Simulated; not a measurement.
# Li2Be2O6B2, PBE: a self-consistent calculation at fixed positions

Program: an electronic-structure code (development build), plane waves with its own PAW datasets. The cell is a crystal's, with a point defect. It was generated, and needn't be a real material.

## Input

Lengths are in Å, energies in eV and positions fractional. Keys for the starting density, mixing and convergence are left out.

```yaml
crystal:
  lattice:
    - [4.655013, 0.016037, 0.03405]
    - [2.298841, 4.068289, -0.043559]
    - [1.876733, 1.404467, 5.536859]
  atoms:
    - { symbol: Li, position: [0.755601, 0.13055, 0.16414] }
    - { symbol: Li, position: [0.266053, 0.866866, 0.836037] }
    - { symbol: Be, position: [0.36051, 0.732078, 0.341101] }
    - { symbol: O, position: [0.628864, 0.287811, 0.659509] }
    - { symbol: B, position: [0.052428, 0.405539, 0.268799] }
    - { symbol: B, position: [0.918649, 0.608578, 0.730232] }
    - { symbol: O, position: [0.107257, 0.710623, 0.196795] }
    - { symbol: O, position: [0.862752, 0.318145, 0.791733] }
    - { symbol: O, position: [0.333891, 0.108442, 0.254362] }
    - { symbol: Be, position: [0.652667, 0.908341, 0.752979] }
    - { symbol: O, position: [0.264119, 0.583888, 0.656453] }
    - { symbol: O, position: [0.731136, 0.426296, 0.337625] }
kpoints:
  mp_grid: { grid: [5, 5, 3], shift: [0.0, 0.0, 0.0] }
magnetization:
  spin_polarized: false
scf:
  occupations: { method: fermi_dirac, width: 0.0131 }
  lower_state_search: "off"
hamiltonian:
  pseudopotentials: { kind: paw }
  xc: pbe
basis:
  ecutwfc: 420
```

## Result

- Free energy: -4306.4019 eV per cell, -358.8668 eV per atom (its zero depends on the PAW datasets)
- Energy extrapolated to zero smearing: -4306.4013 eV per cell
- Valence electrons: 52
- k-points at the start of the run: 38
- Spin: not polarised

Electrons near each atom are the smooth valence density's integral over a sphere (radii in Å: Li 1.40, Be 1.31, O 0.95, B 1.15). The spheres may overlap, only waves up to 11 Å⁻¹ are summed, and the values aren't ionic charges.

| Atom | Electrons |
|---|---|
| Li 1 | 3.91 |
| Li 2 | 3.37 |
| Be 3 | 4.07 |
| O 4 | 5.65 |
| B 5 | 5.05 |
| B 6 | 4.38 |
| O 7 | 5.86 |
| O 8 | 5.80 |
| O 9 | 5.94 |
| Be 10 | 3.33 |
| O 11 | 5.80 |
| O 12 | 5.96 |

Long-wave Fourier components of the smooth valence density, as its integral over the cell times exp(-iG·r), in electrons:

| h k l | d, Å | Re | Im |
|---|---|---|---|
| 0 0 1 | 5.543 | -4.40 | -0.89 |
| 1 0 0 | 3.979 | 2.28 | 0.55 |
| 0 1 0 | 3.951 | -8.56 | -5.59 |
| 1 1 1 | 3.853 | -3.43 | 5.73 |
| 1 1 0 | 3.719 | 8.74 | 0.23 |
| 0 1 1 | 3.639 | 7.10 | -2.26 |
| 1 0 1 | 3.551 | -0.24 | -2.30 |
| 1 0 -1 | 2.986 | 7.60 | -0.54 |
| 0 1 -1 | 2.915 | 3.98 | 6.43 |
| 1 1 2 | 2.800 | 14.2 | -2.34 |
| 0 0 2 | 2.772 | -21.2 | -3.65 |
| 1 1 -1 | 2.651 | -1.38 | -6.39 |
| 0 1 2 | 2.564 | 4.69 | 4.10 |
| 1 0 2 | 2.496 | -6.48 | 1.85 |

This state isn't known to be the ground state.
